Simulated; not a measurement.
# CrCaO6, r2SCANh: a self-consistent calculation at fixed positions

Program: an electronic-structure code (development build), plane waves with its own PAW datasets. The cell is a known structure type with other elements put in, at an estimated volume. It was generated, and needn't be a real material.

## Input

Lengths are in Å, energies in eV and positions fractional. Keys for the starting density, mixing and convergence are left out.

```yaml
crystal:
  lattice:
    - [2.468975, 4.276389, 0.0]
    - [-2.468975, 4.276389, 0.0]
    - [0.0, -2.850926, 4.365746]
  atoms:
    - { symbol: Cr, position: [0.0, 0.0, 0.0] }
    - { symbol: Ca, position: [0.5, 0.5, 0.5] }
    - { symbol: O, position: [0.22, 0.63, 0.775] }
    - { symbol: O, position: [0.925, 0.22, 0.775] }
    - { symbol: O, position: [0.63, 0.925, 0.775] }
    - { symbol: O, position: [0.78, 0.37, 0.225] }
    - { symbol: O, position: [0.075, 0.78, 0.225] }
    - { symbol: O, position: [0.37, 0.075, 0.225] }
kpoints:
  mp_grid: { grid: [3, 3, 3], shift: [0, 0, 0] }
magnetization:
  spin_polarized: false
scf:
  occupations: { method: fermi_dirac, width: 0.0991 }
hamiltonian:
  pseudopotentials: { kind: paw }
  xc: r2scanh
basis:
  ecutwfc: 500
```

## Result

The hybrid ran on the mesh above. Its free energy and density were then corrected to a 5×5×4 mesh, by adding the change that an r2SCAN run showed between the two meshes.

- Free energy: -8601.3912 eV per cell, -1075.1739 eV per atom (its zero depends on the PAW datasets)
- Valence electrons: 60
- k-points at the start of the run: 6
- Spin: not polarised

Electrons near each atom are the smooth valence density's integral over a sphere (radii in Å: Cr 1.40, Ca 1.40, O 0.95). The spheres may overlap, only waves up to 11 Å⁻¹ are summed, and the values aren't ionic charges.

| Atom | Electrons |
|---|---|
| Cr 1 | 16.72 |
| Ca 2 | 9.15 |
| O 3 | 5.55 |
| O 4 | 5.55 |
| O 5 | 5.55 |
| O 6 | 5.55 |
| O 7 | 5.55 |
| O 8 | 5.55 |

Long-wave Fourier components of the smooth valence density, as its integral over the cell times exp(-iG·r), in electrons:

| h k l | d, Å | Re | Im |
|---|---|---|---|
| 0 0 1 | 4.366 | 8.60 | 0.00 |
| 0 1 0 | 4.065 | 7.69 | 0.00 |
| 1 0 0 | 4.065 | 7.69 | 0.00 |
| 1 1 -1 | 4.065 | 7.69 | 0.00 |
| 0 1 -1 | 3.581 | 19.0 | 0.00 |
| 1 0 -1 | 3.581 | 19.0 | 0.00 |
| 1 1 0 | 3.581 | 19.0 | 0.00 |
| 0 1 1 | 2.600 | 12.2 | 0.00 |
| 1 0 1 | 2.600 | 12.2 | 0.00 |
| 1 1 -2 | 2.600 | 12.2 | 0.00 |
| 1 2 -1 | 2.469 | 2.08 | 0.00 |
| 1 -1 0 | 2.469 | 2.08 | 0.00 |
| 2 1 -1 | 2.469 | 2.08 | 0.00 |
| 0 1 -2 | 2.234 | 0.91 | 0.00 |

This state isn't known to be the ground state.
